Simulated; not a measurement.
# CaF6Pd, r2SCAN: a self-consistent calculation at fixed positions

Program: an electronic-structure code (development build), plane waves with its own PAW datasets. The cell matches entry 1537399 of the Crystallography Open Database, at 1.027 times its volume per atom.

## Input

Lengths are in Å, energies in eV and positions fractional. Keys for the starting density, mixing and convergence are left out.

```yaml
crystal:
  lattice:
    - [2.618502, 4.535376, 0.0]
    - [-2.618502, 4.535376, 0.0]
    - [-2.618502, 1.511789, 4.907375]
  atoms:
    - { symbol: Ca, position: [0.5, 0.0, 0.5] }
    - { symbol: F, position: [0.249, 0.846, 0.79] }
    - { symbol: F, position: [0.905, 0.459, 0.79] }
    - { symbol: F, position: [0.636, 0.115, 0.79] }
    - { symbol: F, position: [0.751, 0.154, 0.21] }
    - { symbol: F, position: [0.095, 0.541, 0.21] }
    - { symbol: F, position: [0.364, 0.885, 0.21] }
    - { symbol: Pd, position: [0.0, 0.0, 0.0] }
kpoints:
  mp_grid: { grid: [4, 5, 4], shift: [0.0, 0.0, 0.0] }
magnetization:
  spin_polarized: false
scf:
  occupations: { method: cold, width: 0.107 }
  lower_state_search: "off"
hamiltonian:
  pseudopotentials: { kind: paw }
  xc: r2scan
basis:
  ecutwfc: 500
```

## Result

- Free energy: -13668.6040 eV per cell, -1708.5755 eV per atom (its zero depends on the PAW datasets)
- Energy extrapolated to zero smearing: -13668.6040 eV per cell
- Valence electrons: 70
- k-points at the start of the run: 42
- Spin: not polarised

Electrons near each atom are the smooth valence density's integral over a sphere (radii in Å: Ca 1.40, F 0.96, Pd 1.40). The spheres may overlap, only waves up to 11 Å⁻¹ are summed, and the values aren't ionic charges.

| Atom | Electrons |
|---|---|
| Ca 1 | 8.56 |
| F 2 | 6.73 |
| F 3 | 6.73 |
| F 4 | 6.73 |
| F 5 | 6.73 |
| F 6 | 6.73 |
| F 7 | 6.73 |
| Pd 8 | 18.09 |

Long-wave Fourier components of the smooth valence density, as its integral over the cell times exp(-iG·r), in electrons:

| h k l | d, Å | Re | Im |
|---|---|---|---|
| 0 0 1 | 4.907 | 16.8 | 0.00 |
| 0 1 1 | 4.334 | 9.03 | 0.00 |
| 1 0 0 | 4.334 | 9.03 | 0.00 |
| 1 1 0 | 4.334 | 9.03 | 0.00 |
| 0 1 0 | 3.861 | 24.0 | 0.00 |
| 1 0 -1 | 3.861 | 24.0 | 0.00 |
| 1 1 1 | 3.861 | 24.0 | 0.00 |
| 1 1 -1 | 2.858 | 13.4 | 0.00 |
| 0 1 2 | 2.858 | 13.4 | 0.00 |
| 1 0 1 | 2.858 | 13.4 | 0.00 |
| 1 2 1 | 2.619 | 0.67 | 0.00 |
| 1 -1 -1 | 2.619 | 0.67 | 0.00 |
| 2 1 0 | 2.619 | 0.67 | 0.00 |
| 0 1 -1 | 2.470 | 4.72 | 0.00 |

This state isn't known to be the ground state.
